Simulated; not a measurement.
# Te2Au3Pb, r2SCAN0: a self-consistent calculation at fixed positions

Program: an electronic-structure code (development build), plane waves with its own PAW datasets. The cell is a known structure type with other elements put in, at an estimated volume. It was generated, and needn't be a real material.

## Input

Lengths are in Å, energies in eV and positions fractional. Keys for the starting density, mixing and convergence are left out.

```yaml
crystal:
  lattice:
    - [4.595247, 0.0, 0.0]
    - [2.297623, -7.717018, 0.0]
    - [0.0, 0.0, -4.755081]
  atoms:
    - { symbol: Te, position: [0.127, 0.746, 0.5] }
    - { symbol: Te, position: [0.873, 0.254, 0.5] }
    - { symbol: Au, position: [0.5, 0.0, 0.5] }
    - { symbol: Pb, position: [0.0, 0.0, 0.0] }
    - { symbol: Au, position: [0.315, 0.37, 0.0] }
    - { symbol: Au, position: [0.685, 0.63, 0.0] }
kpoints:
  mp_grid: { grid: [3, 2, 2], shift: [0, 0, 0] }
magnetization:
  spin_polarized: false
scf:
  occupations: { method: gaussian, width: 0.2621 }
hamiltonian:
  pseudopotentials: { kind: paw }
  xc: r2scan0
basis:
  ecutwfc: 500
```

## Result

The hybrid ran on the mesh above. Its free energy and density were then corrected to a 4×3×4 mesh, by adding the change that an r2SCAN run showed between the two meshes.

- Free energy: -65387.0254 eV per cell, -10897.8376 eV per atom (its zero depends on the PAW datasets)
- Valence electrons: 103
- k-points at the start of the run: 8
- Spin: not polarised

Electrons near each atom are the smooth valence density's integral over a sphere (radii in Å: Te 1.40, Au 1.40, Pb 1.40). The spheres may overlap, only waves up to 11 Å⁻¹ are summed, and the values aren't ionic charges.

| Atom | Electrons |
|---|---|
| Te 1 | 13.97 |
| Te 2 | 13.97 |
| Au 3 | 17.73 |
| Pb 4 | 11.93 |
| Au 5 | 17.61 |
| Au 6 | 17.61 |

Long-wave Fourier components of the smooth valence density, as its integral over the cell times exp(-iG·r), in electrons:

| h k l | d, Å | Re | Im |
|---|---|---|---|
| 0 1 0 | 7.717 | 5.16 | 0.00 |
| 0 0 1 | 4.755 | 0.80 | 0.00 |
| 1 0 0 | 4.404 | 0.08 | 0.00 |
| 1 1 0 | 4.404 | 0.08 | 0.00 |
| 0 1 1 | 4.048 | -24.1 | 0.00 |
| 0 1 -1 | 4.048 | -24.1 | 0.00 |
| 0 2 0 | 3.858 | -0.90 | 0.00 |
| 1 2 0 | 3.427 | 4.76 | 0.00 |
| 1 -1 0 | 3.427 | 4.75 | 0.00 |
| 1 0 1 | 3.231 | -3.32 | 0.00 |
| 1 0 -1 | 3.231 | -3.32 | 0.00 |
| 1 1 1 | 3.231 | -3.35 | 0.00 |
| 1 1 -1 | 3.231 | -3.35 | 0.00 |
| 0 2 1 | 2.996 | 12.8 | 0.00 |

This state isn't known to be the ground state.
